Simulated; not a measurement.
# Hg2GeSe4Au, a composed functional: a self-consistent calculation at fixed positions

Program: an electronic-structure code (development build), plane waves with its own PAW datasets. The cell is a crystal's, with a point defect. It was generated, and needn't be a real material.

## Input

Lengths are in Å, energies in eV and positions fractional. Keys for the starting density, mixing and convergence are left out.

```yaml
crystal:
  lattice:
    - [0.009224, 6.049578, 0.020524]
    - [6.070302, 0.009224, -0.007033]
    - [3.046734, 3.009056, -5.974012]
  atoms:
    - { symbol: Hg, position: [0.24356, 0.771756, 0.460714] }
    - { symbol: Ge, position: [0.757214, 0.279798, 0.489432] }
    - { symbol: Se, position: [0.896607, 0.296312, 0.772934] }
    - { symbol: Se, position: [0.705219, 0.668258, 0.236858] }
    - { symbol: Se, position: [0.381247, 0.949211, 0.745719] }
    - { symbol: Se, position: [0.096224, 0.109145, 0.234832] }
    - { symbol: Hg, position: [0.514311, 0.505929, 0.005832] }
    - { symbol: Au, position: [0.302617, 0.23225, 0.415734] }
kpoints:
  mp_grid: { grid: [4, 4, 3], shift: [0.0, 0.5, 0.5] }
magnetization:
  spin_polarized: false
scf:
  occupations: { method: fermi_dirac }
  lower_state_search: "off"
hamiltonian:
  pseudopotentials: { kind: paw }
  xc: { exchange: r2scan, correlation: pbesol }
total_charge: 1
basis:
  ecutwfc: 500
```

## Result

- Free energy: -67113.5672 eV per cell, -8389.1959 eV per atom (its zero depends on the PAW datasets)
- Energy extrapolated to zero smearing: -67113.5660 eV per cell
- Valence electrons: 136
- k-points at the start of the run: 24
- Spin: not polarised

Electrons near each atom are the smooth valence density's integral over a sphere (radii in Å: Hg 1.40, Ge 1.40, Se 1.40, Au 1.40). The spheres may overlap, only waves up to 11 Å⁻¹ are summed, and the values aren't ionic charges.

| Atom | Electrons |
|---|---|
| Hg 1 | 18.50 |
| Ge 2 | 12.69 |
| Se 3 | 14.81 |
| Se 4 | 14.85 |
| Se 5 | 14.94 |
| Se 6 | 15.00 |
| Hg 7 | 18.48 |
| Au 8 | 18.00 |

Long-wave Fourier components of the smooth valence density, as its integral over the cell times exp(-iG·r), in electrons:

| h k l | d, Å | Re | Im |
|---|---|---|---|
| 0 0 1 | 5.981 | -21.9 | -14.0 |
| 0 1 1 | 5.418 | -11.5 | 12.7 |
| 1 0 0 | 5.413 | -12.5 | -14.2 |
| 0 1 0 | 5.408 | -1.87 | -16.1 |
| 1 0 1 | 5.384 | -15.3 | 17.2 |
| 1 1 1 | 4.292 | 5.24 | 1.81 |
| 1 -1 0 | 4.278 | 5.75 | -11.2 |
| 1 1 0 | 3.492 | 18.2 | -43.9 |
| 1 -1 -1 | 3.490 | 35.5 | 54.9 |
| 1 1 2 | 3.482 | 33.6 | 34.5 |
| 1 -1 1 | 3.469 | 20.7 | -37.1 |
| 1 0 -1 | 3.340 | -5.40 | 19.3 |
| 0 1 2 | 3.336 | -14.2 | 1.32 |
| 0 1 -1 | 3.329 | -21.4 | 2.67 |

This state isn't known to be the ground state.
